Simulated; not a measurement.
# BP, r2SCAN: a self-consistent calculation at fixed positions

Program: an electronic-structure code (development build), plane waves with its own PAW datasets. The system is an isolated atom, molecule or cluster in a periodic box.

## Input

Lengths are in Å, energies in eV and positions fractional. Keys for the starting density, mixing and convergence are left out.

```yaml
crystal:
  lattice:
    - [11.173978, 0.0, 0.0]
    - [0.0, 10.636699, 0.0]
    - [0.0, 0.0, 12.524878]
  atoms:
    - { symbol: B, position: [0.466881818, 0.459180108, 0.400331699], spin: 1.0 }
    - { symbol: P, position: [0.533118182, 0.540819892, 0.599668301], spin: 1.0 }
kpoints:
  mp_grid: { grid: [1, 1, 1], shift: [0.0, 0.0, 0.0] }
magnetization:
  spin_polarized: true
scf:
  occupations: { method: fermi_dirac }
hamiltonian:
  pseudopotentials: { kind: paw }
  xc: r2scan
basis:
  ecutwfc: 500
```

## Result

- Free energy: -907.3001 eV per cell, -453.6500 eV per atom (its zero depends on the PAW datasets)
- Energy extrapolated to zero smearing: -907.2991 eV per cell
- Valence electrons: 8
- k-points at the start of the run: 1
- Spin: collinear
- Total spin moment of the cell: about 2.0 μB

Electrons near each atom are the smooth valence density's integral over a sphere (radii in Å: B 1.15, P 1.39). The spheres may overlap, only waves up to 11 Å⁻¹ are summed, and the values aren't ionic charges. The spin moments are the program's own, from other spheres that don't overlap.

| Atom | Electrons | Spin moment, μB |
|---|---|---|
| B 1 | 1.84 | -0.13 |
| P 2 | 3.80 | 1.24 |

Long-wave Fourier components of the smooth valence density, as its integral over the cell times exp(-iG·r), in electrons:

| h k l | d, Å | Re | Im |
|---|---|---|---|
| 0 0 1 | 12.525 | -6.04 | 1.19 |
| 1 0 0 | 11.174 | -7.25 | 0.40 |
| 0 1 0 | 10.637 | -7.11 | 0.49 |
| 1 0 1 | 8.338 | 4.61 | -1.37 |
| 1 0 -1 | 8.338 | 6.36 | 0.73 |
| 0 1 1 | 8.107 | 4.31 | -1.43 |
| 0 1 -1 | 8.107 | 6.44 | 0.65 |
| 1 1 0 | 7.704 | 6.07 | -0.79 |
| 1 -1 0 | 7.704 | 6.83 | 0.08 |
| 1 1 1 | 6.562 | -2.87 | 1.52 |
| 1 1 -1 | 6.562 | -6.35 | -0.27 |
| 1 -1 1 | 6.562 | -5.36 | 0.88 |
| 1 -1 -1 | 6.562 | -4.98 | -1.02 |
| 0 0 2 | 6.262 | 1.88 | -1.57 |

This state isn't known to be the ground state.
